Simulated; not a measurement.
# W2Se4Hg, LDA with spin-orbit coupling: a self-consistent calculation at fixed positions

Program: an electronic-structure code (development build), plane waves with its own PAW datasets. The cell is a crystal's, with a point defect. It was generated, and needn't be a real material.

## Input

Lengths are in Å, energies in eV and positions fractional. Keys for the starting density, mixing and convergence are left out.

```yaml
crystal:
  lattice:
    - [1.74174, 3.039592, 0.024058]
    - [-1.764464, 3.052712, 0.010014]
    - [0.055365, 0.077551, 14.124845]
  atoms:
    - { symbol: W, position: [0.338536, 0.305683, 0.243547] }
    - { symbol: W, position: [0.695538, 0.672683, 0.749138] }
    - { symbol: Se, position: [0.3622, 0.339237, 0.628527] }
    - { symbol: Se, position: [0.618736, 0.66813, 0.117996] }
    - { symbol: Se, position: [0.298766, 0.299657, 0.884968] }
    - { symbol: Se, position: [0.705789, 0.698579, 0.378631] }
    - { symbol: Hg, position: [0.050094, 0.92479, 0.545125] }
kpoints:
  mp_grid: { grid: [6, 6, 2], shift: [0.5, 0.0, 0.0] }
magnetization:
  noncollinear: true
  spin_orbit: true
scf:
  occupations: { method: cold, width: 0.0363 }
hamiltonian:
  pseudopotentials: { kind: paw_fr }
  xc: lda
basis:
  ecutwfc: 420
```

## Result

- Free energy: -55398.5924 eV per cell, -7914.0846 eV per atom (its zero depends on the PAW datasets)
- Energy extrapolated to zero smearing: -55398.5923 eV per cell
- Valence electrons: 112
- k-points at the start of the run: 36
- Spin: spinor wavefunctions, with every site's spin moment under 0.01 μB

Electrons near each atom are the smooth valence density's integral over a sphere (radii in Å: W 1.40, Se 1.40, Hg 1.40). The spheres may overlap, only waves up to 11 Å⁻¹ are summed, and the values aren't ionic charges.

| Atom | Electrons |
|---|---|
| W 1 | 12.10 |
| W 2 | 12.20 |
| Se 3 | 15.96 |
| Se 4 | 14.95 |
| Se 5 | 14.84 |
| Se 6 | 14.96 |
| Hg 7 | 19.18 |

Long-wave Fourier components of the smooth valence density, as its integral over the cell times exp(-iG·r), in electrons:

| h k l | d, Å | Re | Im |
|---|---|---|---|
| 0 0 1 | 14.124 | -17.1 | 5.72 |
| 0 0 2 | 7.062 | -5.98 | -10.9 |
| 0 0 3 | 4.708 | -8.63 | 11.2 |
| 0 0 4 | 3.531 | -24.1 | -8.12 |
| 0 1 0 | 3.049 | -12.8 | 5.60 |
| 1 1 0 | 3.046 | -20.8 | 2.28 |
| 1 0 0 | 3.029 | -15.7 | -4.00 |
| 1 1 1 | 2.984 | -24.2 | -4.75 |
| 0 1 -1 | 2.981 | -22.8 | -9.35 |
| 0 1 1 | 2.979 | 1.47 | -5.79 |
| 1 1 -1 | 2.971 | 0.85 | -9.99 |
| 1 0 1 | 2.969 | 0.30 | 4.13 |
| 1 0 -1 | 2.954 | -25.7 | -5.56 |
| 0 0 5 | 2.825 | -3.95 | 11.0 |

This state isn't known to be the ground state.
